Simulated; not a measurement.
# As2Cs6, r2SCANh: a self-consistent calculation at fixed positions

Program: an electronic-structure code (development build), plane waves with its own PAW datasets. The cell is a known structure type with other elements put in, then strained and with its atoms displaced. It was generated, and needn't be a real material.

## Input

Lengths are in Å, energies in eV and positions fractional. Keys for the starting density, mixing and convergence are left out.

```yaml
crystal:
  lattice:
    - [6.197221, -0.001836, 0.001727]
    - [-3.100201, 5.36393, 3.8e-05]
    - [0.003061, 0.001845, 10.984372]
  atoms:
    - { symbol: As, position: [0.343724, 0.649876, 0.237241] }
    - { symbol: As, position: [0.661534, 0.333542, 0.752041] }
    - { symbol: Cs, position: [0.999606, 0.981941, 0.245507] }
    - { symbol: Cs, position: [0.978557, 0.985178, 0.742567] }
    - { symbol: Cs, position: [0.349689, 0.699007, 0.576647] }
    - { symbol: Cs, position: [0.699508, 0.340613, 0.076942] }
    - { symbol: Cs, position: [0.321238, 0.638218, 0.926422] }
    - { symbol: Cs, position: [0.669747, 0.34723, 0.4273] }
kpoints:
  mp_grid: { grid: [2, 2, 1], shift: [0, 0, 0] }
magnetization:
  spin_polarized: false
scf:
  occupations: { method: methfessel_paxton, width: 0.0136 }
hamiltonian:
  pseudopotentials: { kind: paw }
  xc: r2scanh
basis:
  ecutwfc: 500
```

## Result

The hybrid ran on the mesh above. Its free energy and density were then corrected to a 4×4×2 mesh, by adding the change that an r2SCAN run showed between the two meshes.

- Free energy: -43847.7286 eV per cell, -5480.9661 eV per atom (its zero depends on the PAW datasets)
- Valence electrons: 84
- k-points at the start of the run: 4
- Spin: not polarised

Electrons near each atom are the smooth valence density's integral over a sphere (radii in Å: As 1.40, Cs 1.40). The spheres may overlap, only waves up to 11 Å⁻¹ are summed, and the values aren't ionic charges.

| Atom | Electrons |
|---|---|
| As 1 | 13.93 |
| As 2 | 13.93 |
| Cs 3 | 6.71 |
| Cs 4 | 6.71 |
| Cs 5 | 6.69 |
| Cs 6 | 6.70 |
| Cs 7 | 6.70 |
| Cs 8 | 6.70 |

Long-wave Fourier components of the smooth valence density, as its integral over the cell times exp(-iG·r), in electrons:

| h k l | d, Å | Re | Im |
|---|---|---|---|
| 0 0 1 | 10.984 | 1.21 | 0.07 |
| 0 0 2 | 5.492 | -25.2 | -3.09 |
| 1 -1 0 | 5.367 | -11.6 | 0.66 |
| 1 0 0 | 5.365 | -13.7 | 1.75 |
| 0 1 0 | 5.363 | -15.4 | 0.77 |
| 1 -1 1 | 4.823 | 13.6 | 0.58 |
| 1 -1 -1 | 4.822 | -14.8 | 3.42 |
| 1 0 1 | 4.822 | -12.8 | -1.26 |
| 0 1 1 | 4.820 | 11.1 | 1.27 |
| 1 0 -1 | 4.819 | 14.5 | -0.63 |
| 0 1 -1 | 4.819 | -15.6 | -1.75 |
| 1 -1 2 | 3.839 | -2.73 | 1.18 |
| 1 0 2 | 3.839 | -2.12 | -0.38 |
| 1 -1 -2 | 3.838 | -6.78 | -1.36 |

This state isn't known to be the ground state.
